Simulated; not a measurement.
# Cu2La2Se2O2, PBEsol: a self-consistent calculation at fixed positions

Program: an electronic-structure code (development build), plane waves with its own PAW datasets. The cell is strained, with displaced atoms. It was generated, and needn't be a real material.

## Input

Lengths are in Å, energies in eV and positions fractional. Keys for the starting density, mixing and convergence are left out.

```yaml
crystal:
  lattice:
    - [3.915448, 0.032413, 0.058027]
    - [0.032413, 4.059426, 0.021599]
    - [0.125518, 0.046721, 9.18479]
  atoms:
    - { symbol: Cu, position: [0.269456, 0.694288, 0.504672], spin: 1, spin_axis: [-0.21331, 0.9283, -0.30455] }
    - { symbol: Cu, position: [0.776195, 0.229392, 0.496741], spin: 1, spin_axis: [-0.40903, -0.01121, 0.91245] }
    - { symbol: La, position: [0.27593, 0.175732, 0.135958] }
    - { symbol: La, position: [0.728922, 0.774117, 0.855645] }
    - { symbol: Se, position: [0.29643, 0.279788, 0.649665] }
    - { symbol: Se, position: [0.750023, 0.719584, 0.312937] }
    - { symbol: O, position: [0.209411, 0.783282, 0.971753] }
    - { symbol: O, position: [0.748352, 0.316162, 0.9991] }
kpoints:
  mp_grid: { grid: [5, 5, 2], shift: [0.5, 0.5, 0.5] }
magnetization:
  noncollinear: true
  spin_orbit: false
scf:
  occupations: { method: fermi_dirac }
hamiltonian:
  pseudopotentials: { kind: paw }
  xc: pbesol
basis:
  ecutwfc: 420
```

## Result

- Free energy: -37480.0354 eV per cell, -4685.0044 eV per atom (its zero depends on the PAW datasets)
- Energy extrapolated to zero smearing: -37480.0354 eV per cell
- Valence electrons: 104
- k-points at the start of the run: 25
- Spin: spinor wavefunctions, with every site's spin moment under 0.01 μB

Electrons near each atom are the smooth valence density's integral over a sphere (radii in Å: Cu 1.40, La 1.40, Se 1.40, O 0.95). The spheres may overlap, only waves up to 11 Å⁻¹ are summed, and the values aren't ionic charges.

| Atom | Electrons |
|---|---|
| Cu 1 | 18.70 |
| Cu 2 | 18.56 |
| La 3 | 8.31 |
| La 4 | 8.41 |
| Se 5 | 15.35 |
| Se 6 | 15.10 |
| O 7 | 5.74 |
| O 8 | 5.68 |

Long-wave Fourier components of the smooth valence density, as its integral over the cell times exp(-iG·r), in electrons:

| h k l | d, Å | Re | Im |
|---|---|---|---|
| 0 0 1 | 9.182 | -27.7 | -0.20 |
| 0 0 2 | 4.591 | 27.9 | -1.71 |
| 0 1 0 | 4.059 | -5.68 | 0.06 |
| 1 0 0 | 3.914 | -3.42 | 0.67 |
| 0 1 1 | 3.726 | 18.1 | 2.74 |
| 0 1 -1 | 3.699 | -4.59 | 4.58 |
| 1 0 1 | 3.638 | 15.7 | -0.32 |
| 1 0 -1 | 3.564 | -12.5 | 4.90 |
| 0 0 3 | 3.061 | -7.34 | 9.95 |
| 0 1 2 | 3.056 | -28.3 | -5.69 |
| 0 1 -2 | 3.026 | 23.1 | -5.50 |
| 1 0 2 | 3.021 | -22.8 | -0.85 |
| 1 0 -2 | 2.938 | 27.7 | -8.12 |
| 1 1 0 | 2.840 | 9.62 | 3.04 |

This state isn't known to be the ground state.
